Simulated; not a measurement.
# IAs4O6K, a composed functional: a self-consistent calculation at fixed positions

Program: an electronic-structure code (development build), plane waves with its own PAW datasets. The cell is a slab in vacuum. It was generated, and needn't be a real material.

## Input

Lengths are in Å, energies in eV and positions fractional. Keys for the starting density, mixing and convergence are left out.

```yaml
crystal:
  lattice:
    - [9.434482, 0.0, 0.0]
    - [-0.030402, -5.31758, 0.0]
    - [0.0, 0.0, 12.96366]
  atoms:
    - { symbol: I, position: [0.003892, 0.197091, 0.137914] }
    - { symbol: As, position: [0.232328, 0.70801, 0.248472] }
    - { symbol: As, position: [0.205302, 0.69475, 0.041113] }
    - { symbol: As, position: [0.792494, 0.696821, 0.252668] }
    - { symbol: As, position: [0.796292, 0.687155, 0.035396] }
    - { symbol: O, position: [0.333549, 0.946952, 0.308655] }
    - { symbol: O, position: [0.332054, 0.429417, 0.311439] }
    - { symbol: O, position: [0.32177, 0.694438, 0.143305] }
    - { symbol: O, position: [0.678914, 0.700791, 0.146423] }
    - { symbol: O, position: [0.680099, 0.433231, 0.321232] }
    - { symbol: O, position: [0.683961, 0.925735, 0.318469] }
    - { symbol: K, position: [0.493279, 0.192979, 0.134463] }
kpoints:
  mp_grid: { grid: [2, 4, 1], shift: [0.5, 0.0, 0.0] }
magnetization:
  spin_polarized: false
scf:
  occupations: { method: gaussian, width: 0.0484 }
  lower_state_search: "off"
hamiltonian:
  pseudopotentials: { kind: paw }
  xc: { exchange: rpw86, correlation: none }
basis:
  ecutwfc: 420
```

## Result

- Free energy: -31783.7176 eV per cell, -2648.6431 eV per atom (its zero depends on the PAW datasets)
- Energy extrapolated to zero smearing: -31783.7086 eV per cell
- Valence electrons: 122
- k-points at the start of the run: 4
- Spin: not polarised

Electrons near each atom are the smooth valence density's integral over a sphere (radii in Å: I 1.40, As 1.40, O 0.95, K 1.40). The spheres may overlap, only waves up to 11 Å⁻¹ are summed, and the values aren't ionic charges.

| Atom | Electrons |
|---|---|
| I 1 | 14.91 |
| As 2 | 15.57 |
| As 3 | 14.24 |
| As 4 | 14.88 |
| As 5 | 13.96 |
| O 6 | 5.48 |
| O 7 | 5.35 |
| O 8 | 5.99 |
| O 9 | 5.76 |
| O 10 | 5.32 |
| O 11 | 5.43 |
| K 12 | 7.76 |

Long-wave Fourier components of the smooth valence density, as the integral over the cell of the density times exp(-iG·r), in electrons:

| h k l | d, Å | Re | Im |
|---|---|---|---|
| 0 0 1 | 12.964 | 41.8 | -86.1 |
| 1 0 0 | 9.434 | 5.10 | -0.67 |
| 1 0 1 | 7.628 | 12.4 | -0.73 |
| 1 0 -1 | 7.628 | 14.7 | -2.41 |
| 0 0 2 | 6.482 | -24.5 | -28.6 |
| 1 0 2 | 5.342 | 5.10 | -11.7 |
| 1 0 -2 | 5.342 | 11.6 | 14.2 |
| 0 1 0 | 5.318 | -13.1 | 38.1 |
| 0 1 1 | 4.920 | 16.0 | 23.3 |
| 0 1 -1 | 4.920 | -28.7 | 9.69 |
| 2 0 0 | 4.717 | -41.9 | 4.80 |
| 1 -1 0 | 4.644 | 0.12 | -1.72 |
| 1 1 0 | 4.621 | -0.97 | -1.18 |
| 2 0 1 | 4.433 | -1.40 | 28.2 |

This state isn't known to be the ground state.
